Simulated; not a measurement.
# Mg2Se2, r2SCAN: a self-consistent calculation at fixed positions

Program: an electronic-structure code (development build), plane waves with its own PAW datasets. The cell is disordered. It was generated, and needn't be a real material.

## Input

Lengths are in Å, energies in eV and positions fractional. Keys for the starting density, mixing and convergence are left out.

```yaml
crystal:
  lattice:
    - [3.999059, -0.429342, 0.293744]
    - [-0.137264, 4.409812, -0.103412]
    - [-0.160867, 0.188584, 4.687274]
  atoms:
    - { symbol: Mg, position: [0.369611, 0.179233, 0.54477] }
    - { symbol: Mg, position: [0.859382, 0.980601, 0.155489] }
    - { symbol: Se, position: [0.991052, 0.636837, 0.684855] }
    - { symbol: Se, position: [0.482663, 0.449051, 0.033141] }
kpoints:
  mp_grid: { grid: [5, 4, 4], shift: [0.5, 0.5, 0.0] }
magnetization:
  spin_polarized: false
scf:
  occupations: { method: fermi_dirac, width: 0.0199 }
  lower_state_search: "off"
hamiltonian:
  pseudopotentials: { kind: paw }
  xc: r2scan
basis:
  ecutwfc: 500
```

## Result

- Free energy: -14810.7998 eV per cell, -3702.6999 eV per atom (its zero depends on the PAW datasets)
- Energy extrapolated to zero smearing: -14810.7998 eV per cell
- Valence electrons: 52
- k-points at the start of the run: 40
- Spin: not polarised

Electrons near each atom are the smooth valence density's integral over a sphere (radii in Å: Mg 1.40, Se 1.40). The spheres may overlap, only waves up to 11 Å⁻¹ are summed, and the values aren't ionic charges.

| Atom | Electrons |
|---|---|
| Mg 1 | 8.96 |
| Mg 2 | 8.84 |
| Se 3 | 15.13 |
| Se 4 | 15.18 |

Long-wave Fourier components of the smooth valence density, as its integral over the cell times exp(-iG·r), in electrons:

| h k l | d, Å | Re | Im |
|---|---|---|---|
| 0 0 1 | 4.690 | 4.43 | 4.93 |
| 0 1 0 | 4.369 | -9.58 | -0.50 |
| 1 0 0 | 3.991 | -0.31 | -0.42 |
| 0 1 1 | 3.234 | -12.9 | -9.96 |
| 1 -1 0 | 3.176 | 12.1 | -13.2 |
| 0 1 -1 | 3.161 | -0.36 | 9.27 |
| 1 0 1 | 3.097 | -2.88 | 14.1 |
| 1 0 -1 | 2.985 | -13.0 | -0.57 |
| 1 1 0 | 2.761 | -0.62 | 19.5 |
| 1 -1 1 | 2.646 | 24.7 | -1.29 |
| 1 -1 -1 | 2.614 | -0.12 | 20.3 |
| 1 1 1 | 2.422 | 17.1 | -9.80 |
| 0 0 2 | 2.345 | 5.02 | -19.4 |
| 1 1 -1 | 2.338 | 19.5 | 14.2 |

This state isn't known to be the ground state.
